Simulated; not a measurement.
# Ba4As2, PBE with spin-orbit coupling: a self-consistent calculation at fixed positions

Program: an electronic-structure code (development build), plane waves with its own PAW datasets. The cell matches entry 9008352 of the Crystallography Open Database, at 1.014 times its volume per atom.

## Input

Lengths are in Å, energies in eV and positions fractional. Keys for the starting density, mixing and convergence are left out.

```yaml
crystal:
  lattice:
    - [-2.57678844, 2.57678844, 8.71989227]
    - [2.57678844, -2.57678844, 8.71989227]
    - [2.57678844, 2.57678844, -8.71989227]
  atoms:
    - { symbol: Ba, position: [0.5, 0.0, 0.5] }
    - { symbol: Ba, position: [0.0, 0.5, 0.5] }
    - { symbol: Ba, position: [0.325, 0.325, 0.0] }
    - { symbol: Ba, position: [0.675, 0.675, 0.0] }
    - { symbol: As, position: [0.136, 0.136, 0.0] }
    - { symbol: As, position: [0.864, 0.864, 0.0] }
kpoints:
  mp_grid: { grid: [4, 4, 5], shift: [0.0, 0.0, 0.0] }
magnetization:
  noncollinear: true
  spin_orbit: true
scf:
  occupations: { method: fermi_dirac, width: 0.0231 }
hamiltonian:
  pseudopotentials: { kind: paw_fr }
  xc: pbe
basis:
  ecutwfc: 420
```

## Result

- Free energy: -33534.7089 eV per cell, -5589.1182 eV per atom (its zero depends on the PAW datasets)
- Energy extrapolated to zero smearing: -33534.7051 eV per cell
- Valence electrons: 70
- k-points at the start of the run: 27
- Spin: spinor wavefunctions, with every site's spin moment under 0.01 μB

Electrons near each atom are the smooth valence density's integral over a sphere (radii in Å: Ba 1.40, As 1.40). The spheres may overlap, only waves up to 11 Å⁻¹ are summed, and the values aren't ionic charges.

| Atom | Electrons |
|---|---|
| Ba 1 | 7.41 |
| Ba 2 | 7.41 |
| Ba 3 | 7.34 |
| Ba 4 | 7.34 |
| As 5 | 13.95 |
| As 6 | 13.95 |

Long-wave Fourier components of the smooth valence density, as its integral over the cell times exp(-iG·r), in electrons:

| h k l | d, Å | Re | Im |
|---|---|---|---|
| 1 1 -1 | 8.720 | 3.22 | 0.00 |
| 0 1 0 | 4.942 | 11.1 | 0.00 |
| 0 1 -1 | 4.942 | 11.1 | 0.00 |
| 1 0 0 | 4.942 | 11.1 | 0.00 |
| 1 0 -1 | 4.942 | 11.1 | 0.00 |
| 2 2 -2 | 4.360 | -15.9 | 0.00 |
| 1 2 -2 | 3.856 | -10.0 | 0.00 |
| 1 2 -1 | 3.856 | -10.0 | 0.00 |
| 2 1 -2 | 3.856 | -10.0 | 0.00 |
| 2 1 -1 | 3.856 | -10.0 | 0.00 |
| 0 0 1 | 3.644 | 22.9 | 0.00 |
| 1 -1 0 | 3.644 | 23.0 | 0.00 |
| 0 2 -1 | 3.362 | -16.0 | 0.00 |
| 1 1 0 | 3.362 | -16.0 | 0.00 |

This state isn't known to be the ground state.
